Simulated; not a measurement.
# Ir2O4, PBE: a self-consistent calculation at fixed positions

Program: an electronic-structure code (development build), plane waves with its own PAW datasets. The cell matches entry 1538153 of the Crystallography Open Database, at 0.989 times its volume per atom.

## Input

Lengths are in Å, energies in eV and positions fractional. Keys for the starting density, mixing and convergence are left out.

```yaml
crystal:
  lattice:
    - [4.482045, 0.0, 0.0]
    - [0.0, 4.482045, 0.0]
    - [0.0, 0.0, 3.134144]
  atoms:
    - { symbol: Ir, position: [0.0, 0.0, 0.0] }
    - { symbol: Ir, position: [0.5, 0.5, 0.5] }
    - { symbol: O, position: [0.311, 0.311, 0.0] }
    - { symbol: O, position: [0.189, 0.811, 0.5] }
    - { symbol: O, position: [0.689, 0.689, 0.0] }
    - { symbol: O, position: [0.811, 0.189, 0.5] }
kpoints:
  mp_grid: { grid: [4, 4, 6], shift: [0.5, 0.5, 0.5] }
magnetization:
  spin_polarized: false
scf:
  occupations: { method: fermi_dirac }
  lower_state_search: "off"
hamiltonian:
  pseudopotentials: { kind: paw }
  xc: pbe
basis:
  ecutwfc: 420
```

## Result

- Free energy: -26135.1971 eV per cell, -4355.8662 eV per atom (its zero depends on the PAW datasets)
- Energy extrapolated to zero smearing: -26135.1501 eV per cell
- Valence electrons: 58
- k-points at the start of the run: 9
- Spin: not polarised

Electrons near each atom are the smooth valence density's integral over a sphere (radii in Å: Ir 1.40, O 0.95). The spheres may overlap, only waves up to 11 Å⁻¹ are summed, and the values aren't ionic charges.

| Atom | Electrons |
|---|---|
| Ir 1 | 16.68 |
| Ir 2 | 16.68 |
| O 3 | 5.80 |
| O 4 | 5.80 |
| O 5 | 5.80 |
| O 6 | 5.80 |

Long-wave Fourier components of the smooth valence density, as its integral over the cell times exp(-iG·r), in electrons:

| h k l | d, Å | Re | Im |
|---|---|---|---|
| 1 1 0 | 3.169 | 23.0 | 0.00 |
| 1 -1 0 | 3.169 | 23.0 | 0.00 |
| 0 1 1 | 2.568 | 10.7 | 0.00 |
| 0 1 -1 | 2.568 | 10.7 | 0.00 |
| 1 0 1 | 2.568 | 10.7 | 0.00 |
| 1 0 -1 | 2.568 | 10.7 | 0.00 |
| 0 2 0 | 2.241 | 3.96 | 0.00 |
| 2 0 0 | 2.241 | 3.96 | 0.00 |
| 1 1 1 | 2.228 | -11.7 | 0.00 |
| 1 1 -1 | 2.228 | -11.7 | 0.00 |
| 1 -1 1 | 2.228 | 11.7 | 0.00 |
| 1 -1 -1 | 2.228 | 11.7 | 0.00 |
| 1 2 0 | 2.004 | 7.81 | 0.00 |
| 1 -2 0 | 2.004 | -7.81 | 0.00 |

This state isn't known to be the ground state.
